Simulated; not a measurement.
# ScNi, a composed functional: a self-consistent calculation at fixed positions

Program: an electronic-structure code (development build), plane waves with its own PAW datasets. The cell is a known structure type with other elements put in, at an estimated volume. It was generated, and needn't be a real material.

## Input

Lengths are in Å, energies in eV and positions fractional. Keys for the starting density, mixing and convergence are left out.

```yaml
crystal:
  lattice:
    - [3.145835, 0.0, 0.0]
    - [0.0, 3.145835, 0.0]
    - [0.0, 0.0, 3.145835]
  atoms:
    - { symbol: Sc, position: [0.5, 0.5, 0.5] }
    - { symbol: Ni, position: [0.0, 0.0, 0.0] }
kpoints:
  mp_grid: { grid: [4, 4, 4], shift: [0, 0, 0] }
magnetization:
  spin_polarized: false
scf:
  occupations: { method: cold, width: 0.056 }
hamiltonian:
  pseudopotentials: { kind: paw }
  xc:
    exchange: hjs_pbesol
    correlation: pbesol
    exx: { coeff: 0.158, omega: 0.208 }
basis:
  ecutwfc: 420
```

## Result

The hybrid ran on the mesh above. Its free energy and density were then corrected to a 6×6×6 mesh, by adding the change that a PBEsol run showed between the two meshes.

- Free energy: -7926.9983 eV per cell, -3963.4991 eV per atom (its zero depends on the PAW datasets)
- Valence electrons: 29
- k-points at the start of the run: 10
- Spin: not polarised

Electrons near each atom are the smooth valence density's integral over a sphere (radii in Å: Sc 1.40, Ni 1.38). The spheres may overlap, only waves up to 11 Å⁻¹ are summed, and the values aren't ionic charges.

| Atom | Electrons |
|---|---|
| Sc 1 | 9.63 |
| Ni 2 | 17.78 |

Long-wave Fourier components of the smooth valence density, as its integral over the cell times exp(-iG·r), in electrons:

| h k l | d, Å | Re | Im |
|---|---|---|---|
| 0 0 1 | 3.146 | 7.46 | 0.00 |
| 0 1 0 | 3.146 | 7.46 | 0.00 |
| 1 0 0 | 3.146 | 7.46 | 0.00 |
| 0 1 1 | 2.224 | 16.0 | 0.00 |
| 0 1 -1 | 2.224 | 16.0 | 0.00 |
| 1 0 1 | 2.224 | 16.0 | 0.00 |
| 1 0 -1 | 2.224 | 16.0 | 0.00 |
| 1 1 0 | 2.224 | 16.0 | 0.00 |
| 1 -1 0 | 2.224 | 16.0 | 0.00 |
| 1 1 1 | 1.816 | 6.01 | 0.00 |
| 1 1 -1 | 1.816 | 6.01 | 0.00 |
| 1 -1 1 | 1.816 | 6.01 | 0.00 |
| 1 -1 -1 | 1.816 | 6.01 | 0.00 |
| 0 0 2 | 1.573 | 10.9 | 0.00 |

This state isn't known to be the ground state.
